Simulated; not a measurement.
# F2Ba2S2Pd, a composed functional: a self-consistent calculation at fixed positions

Program: an electronic-structure code (development build), plane waves with its own PAW datasets. The cell is a known structure type with other elements put in, at an estimated volume. It was generated, and needn't be a real material.

## Input

Lengths are in Å, energies in eV and positions fractional. Keys for the starting density, mixing and convergence are left out.

```yaml
crystal:
  lattice:
    - [0.0, 4.469752, 0.0]
    - [4.469752, 0.0, 0.0]
    - [2.2348765, 2.2348765, -7.58269649]
  atoms:
    - { symbol: F, position: [0.75, 0.25, 0.5] }
    - { symbol: F, position: [0.25, 0.75, 0.5] }
    - { symbol: Ba, position: [0.3652, 0.3652, 0.2696] }
    - { symbol: Ba, position: [0.6348, 0.6348, 0.7304] }
    - { symbol: S, position: [0.5, 0.0, 0.0] }
    - { symbol: S, position: [0.0, 0.5, 0.0] }
    - { symbol: Pd, position: [0.0, 0.0, 0.0] }
kpoints:
  mp_grid: { grid: [4, 4, 3], shift: [0.0, 0.0, 0.0] }
magnetization:
  spin_polarized: false
scf:
  occupations: { method: fermi_dirac, width: 0.0484 }
  lower_state_search: "off"
hamiltonian:
  pseudopotentials: { kind: paw }
  xc: { exchange: { rpbe: 0.24, pbe: 0.76 }, correlation: pbesol }
basis:
  ecutwfc: 420
```

## Result

- Free energy: -22349.6487 eV per cell, -3192.8070 eV per atom (its zero depends on the PAW datasets)
- Energy extrapolated to zero smearing: -22349.6299 eV per cell
- Valence electrons: 64
- k-points at the start of the run: 17
- Spin: not polarised

Electrons near each atom are the smooth valence density's integral over a sphere (radii in Å: F 0.96, Ba 1.40, S 1.32, Pd 1.40). The spheres may overlap, only waves up to 11 Å⁻¹ are summed, and the values aren't ionic charges.

| Atom | Electrons |
|---|---|
| F 1 | 6.67 |
| F 2 | 6.67 |
| Ba 3 | 7.39 |
| Ba 4 | 7.39 |
| S 5 | 5.71 |
| S 6 | 5.71 |
| Pd 7 | 17.78 |

Long-wave Fourier components of the smooth valence density, as its integral over the cell times exp(-iG·r), in electrons:

| h k l | d, Å | Re | Im |
|---|---|---|---|
| 0 0 1 | 7.583 | 11.6 | 0.00 |
| 0 1 0 | 4.287 | 6.75 | 0.00 |
| 0 1 1 | 4.287 | 6.75 | 0.00 |
| 1 0 0 | 4.287 | 6.75 | 0.00 |
| 1 0 1 | 4.287 | 6.75 | 0.00 |
| 0 0 2 | 3.791 | 23.6 | 0.00 |
| 0 1 2 | 3.349 | 19.3 | 0.00 |
| 0 1 -1 | 3.349 | 19.3 | 0.00 |
| 1 0 2 | 3.349 | 19.3 | 0.00 |
| 1 0 -1 | 3.349 | 19.3 | 0.00 |
| 1 1 1 | 3.161 | 2.35 | 0.00 |
| 1 -1 0 | 3.161 | 2.35 | 0.00 |
| 1 1 0 | 2.917 | 16.4 | 0.00 |
| 1 1 2 | 2.917 | 16.4 | 0.00 |

This state isn't known to be the ground state.
